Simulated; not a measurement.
# Re2Ga2Si2, PBE with spin-orbit coupling: a self-consistent calculation at fixed positions

Program: an electronic-structure code (development build), plane waves with its own PAW datasets. The cell matches entry 4345680 of the Crystallography Open Database, at 1.032 times its volume per atom.

## Input

Lengths are in Å, energies in eV and positions fractional. Keys for the starting density, mixing and convergence are left out.

```yaml
crystal:
  lattice:
    - [3.228417, 0.0, 0.0]
    - [0.0, 3.228417, 0.0]
    - [0.0, 0.0, 8.140276]
  atoms:
    - { symbol: Re, position: [0.75, 0.75, 0.73063], spin: 2, spin_axis: [0.0, 0.0, 1.0] }
    - { symbol: Re, position: [0.25, 0.25, 0.26937], spin: 2, spin_axis: [0.0, 0.0, 1.0] }
    - { symbol: Ga, position: [0.25, 0.25, 0.9146] }
    - { symbol: Ga, position: [0.75, 0.75, 0.0854] }
    - { symbol: Si, position: [0.75, 0.75, 0.4152] }
    - { symbol: Si, position: [0.25, 0.25, 0.5848] }
kpoints:
  mp_grid: { grid: [6, 6, 3], shift: [0.5, 0.5, 0.0] }
magnetization:
  noncollinear: true
  spin_orbit: true
scf:
  occupations: { method: fermi_dirac, width: 0.0141 }
hamiltonian:
  pseudopotentials: { kind: paw_fr }
  xc: pbe
basis:
  ecutwfc: 420
```

## Result

- Free energy: -30629.3672 eV per cell, -5104.8945 eV per atom (its zero depends on the PAW datasets)
- Energy extrapolated to zero smearing: -30629.3672 eV per cell
- Valence electrons: 64
- k-points at the start of the run: 12
- Spin: spinor wavefunctions, with every site's spin moment under 0.01 μB

Electrons near each atom are the smooth valence density's integral over a sphere (radii in Å: Re 1.40, Ga 1.40, Si 1.40). The spheres may overlap, only waves up to 11 Å⁻¹ are summed, and the values aren't ionic charges.

| Atom | Electrons |
|---|---|
| Re 1 | 13.84 |
| Re 2 | 13.84 |
| Ga 3 | 12.38 |
| Ga 4 | 12.38 |
| Si 5 | 3.86 |
| Si 6 | 3.86 |

Long-wave Fourier components of the smooth valence density, as its integral over the cell times exp(-iG·r), in electrons:

| h k l | d, Å | Re | Im |
|---|---|---|---|
| 0 0 1 | 8.140 | 11.9 | 0.00 |
| 0 0 2 | 4.070 | -8.76 | 0.00 |
| 0 1 1 | 3.001 | -6.03 | 0.00 |
| 0 1 -1 | 3.001 | 6.03 | 0.00 |
| 1 0 1 | 3.001 | -6.03 | 0.00 |
| 1 0 -1 | 3.001 | 6.03 | 0.00 |
| 0 0 3 | 2.713 | 4.70 | 0.00 |
| 0 1 2 | 2.529 | 16.7 | 0.00 |
| 0 1 -2 | 2.529 | -16.7 | 0.00 |
| 1 0 2 | 2.529 | 16.7 | 0.00 |
| 1 0 -2 | 2.529 | -16.7 | 0.00 |
| 1 1 0 | 2.283 | -27.3 | 0.00 |
| 1 -1 0 | 2.283 | 27.3 | 0.00 |
| 1 1 1 | 2.198 | -11.1 | 0.00 |

This state isn't known to be the ground state.
